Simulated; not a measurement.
# TaSe2Pb, PBE with spin-orbit coupling: a self-consistent calculation at fixed positions

Program: an electronic-structure code (development build), plane waves with its own PAW datasets. The cell is strained, with displaced atoms. It was generated, and needn't be a real material.

## Input

Lengths are in Å, energies in eV and positions fractional. Keys for the starting density, mixing and convergence are left out.

```yaml
crystal:
  lattice:
    - [3.416055, -0.022207, -0.017109]
    - [-1.72726, 3.016749, 0.018046]
    - [-0.046501, 0.029791, 9.406933]
  atoms:
    - { symbol: Ta, position: [0.353887, 0.661125, 0.505567] }
    - { symbol: Se, position: [0.057444, 0.051542, 0.313737] }
    - { symbol: Se, position: [0.017546, 0.984068, 0.69463] }
    - { symbol: Pb, position: [0.017024, 0.014133, 0.995259] }
kpoints:
  mp_grid: { grid: [6, 6, 2], shift: [0.5, 0.0, 0.5] }
magnetization:
  noncollinear: true
  spin_orbit: true
scf:
  occupations: { method: fermi_dirac }
hamiltonian:
  pseudopotentials: { kind: paw_fr }
  xc: pbe
basis:
  ecutwfc: 420
```

## Result

- Free energy: -32840.6760 eV per cell, -8210.1690 eV per atom (its zero depends on the PAW datasets)
- Energy extrapolated to zero smearing: -32840.6458 eV per cell
- Valence electrons: 59
- k-points at the start of the run: 36
- Spin: spinor wavefunctions, with every site's spin moment under 0.01 μB

Electrons near each atom are the smooth valence density's integral over a sphere (radii in Å: Ta 1.40, Se 1.40, Pb 1.40). The spheres may overlap, only waves up to 11 Å⁻¹ are summed, and the values aren't ionic charges.

| Atom | Electrons |
|---|---|
| Ta 1 | 11.09 |
| Se 2 | 15.10 |
| Se 3 | 15.15 |
| Pb 4 | 12.00 |

Long-wave Fourier components of the smooth valence density, as the integral over the cell of the density times exp(-iG·r), in electrons:

| h k l | d, Å | Re | Im |
|---|---|---|---|
| 0 0 1 | 9.406 | -10.2 | 1.09 |
| 0 0 2 | 4.703 | 0.28 | 1.00 |
| 0 0 3 | 3.135 | 21.2 | -0.19 |
| 0 1 0 | 3.005 | 25.1 | 2.48 |
| 1 -1 0 | 2.986 | 26.6 | 3.25 |
| 1 0 0 | 2.954 | 24.2 | -10.8 |
| 0 1 1 | 2.868 | -1.38 | -4.12 |
| 0 1 -1 | 2.858 | 7.09 | -5.60 |
| 1 -1 -1 | 2.856 | 0.11 | -5.07 |
| 1 -1 1 | 2.837 | 3.09 | -4.78 |
| 1 0 -1 | 2.822 | 5.38 | 5.02 |
| 1 0 1 | 2.813 | 1.11 | 6.67 |
| 0 1 2 | 2.540 | -7.21 | 6.16 |
| 1 -1 -2 | 2.534 | -8.95 | 5.12 |

This state isn't known to be the ground state.
